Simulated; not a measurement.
# Cd4Te2O6, revPBE: a self-consistent calculation at fixed positions

Program: an electronic-structure code (development build), plane waves with its own PAW datasets. The cell is a known structure type with other elements put in, then strained and with its atoms displaced. It was generated, and needn't be a real material.

## Input

Lengths are in Å, energies in eV and positions fractional. Keys for the starting density, mixing and convergence are left out.

```yaml
crystal:
  lattice:
    - [6.038507, 0.010641, -0.050367]
    - [0.018889, 10.841192, 0.037051]
    - [-0.031693, 0.013134, 3.845621]
  atoms:
    - { symbol: Cd, position: [0.182904, 0.556278, 0.018431] }
    - { symbol: Cd, position: [0.798786, 0.452241, 0.995339] }
    - { symbol: Cd, position: [0.816999, 0.036075, 0.016956] }
    - { symbol: Cd, position: [0.183573, 0.945268, 0.979549] }
    - { symbol: Te, position: [0.438762, 0.246183, 0.493479] }
    - { symbol: Te, position: [0.542039, 0.751274, 0.490328] }
    - { symbol: O, position: [0.482308, 0.132991, 0.873251] }
    - { symbol: O, position: [0.496394, 0.873722, 0.889845] }
    - { symbol: O, position: [0.498504, 0.625151, 0.866802] }
    - { symbol: O, position: [0.512474, 0.367192, 0.861506] }
    - { symbol: O, position: [0.744857, 0.244638, 0.421227] }
    - { symbol: O, position: [0.263826, 0.756458, 0.430599] }
kpoints:
  mp_grid: { grid: [3, 2, 5], shift: [0.5, 0.5, 0.0] }
magnetization:
  spin_polarized: false
scf:
  occupations: { method: fermi_dirac }
  lower_state_search: "off"
hamiltonian:
  pseudopotentials: { kind: paw }
  xc: revpbe
basis:
  ecutwfc: 420
```

## Result

- Free energy: -50418.6398 eV per cell, -4201.5533 eV per atom (its zero depends on the PAW datasets)
- Energy extrapolated to zero smearing: -50418.6396 eV per cell
- Valence electrons: 148
- k-points at the start of the run: 15
- Spin: not polarised

Electrons near each atom are the smooth valence density's integral over a sphere (radii in Å: Cd 1.40, Te 1.40, O 0.95). The spheres may overlap, only waves up to 11 Å⁻¹ are summed, and the values aren't ionic charges.

| Atom | Electrons |
|---|---|
| Cd 1 | 18.70 |
| Cd 2 | 18.77 |
| Cd 3 | 18.67 |
| Cd 4 | 18.81 |
| Te 5 | 14.54 |
| Te 6 | 14.84 |
| O 7 | 5.67 |
| O 8 | 5.65 |
| O 9 | 5.65 |
| O 10 | 5.69 |
| O 11 | 5.64 |
| O 12 | 5.85 |

Long-wave Fourier components of the smooth valence density, as its integral over the cell times exp(-iG·r), in electrons:

| h k l | d, Å | Re | Im |
|---|---|---|---|
| 0 1 0 | 10.841 | 1.30 | 2.72 |
| 1 0 0 | 6.038 | -21.4 | -1.12 |
| 0 2 0 | 5.420 | 18.3 | 1.62 |
| 1 1 0 | 5.283 | 23.5 | -0.13 |
| 1 -1 0 | 5.267 | -20.5 | -2.54 |
| 1 2 0 | 4.041 | 40.2 | 4.51 |
| 1 -2 0 | 4.026 | 45.7 | 4.48 |
| 0 0 1 | 3.845 | 44.7 | 7.95 |
| 0 1 1 | 3.632 | 0.35 | 3.15 |
| 0 1 -1 | 3.616 | -0.16 | 1.67 |
| 0 3 0 | 3.614 | 0.48 | 5.84 |
| 1 0 -1 | 3.268 | 26.0 | 14.7 |
| 1 0 1 | 3.219 | 28.9 | -11.2 |
| 0 2 1 | 3.146 | 69.1 | 5.89 |

This state isn't known to be the ground state.
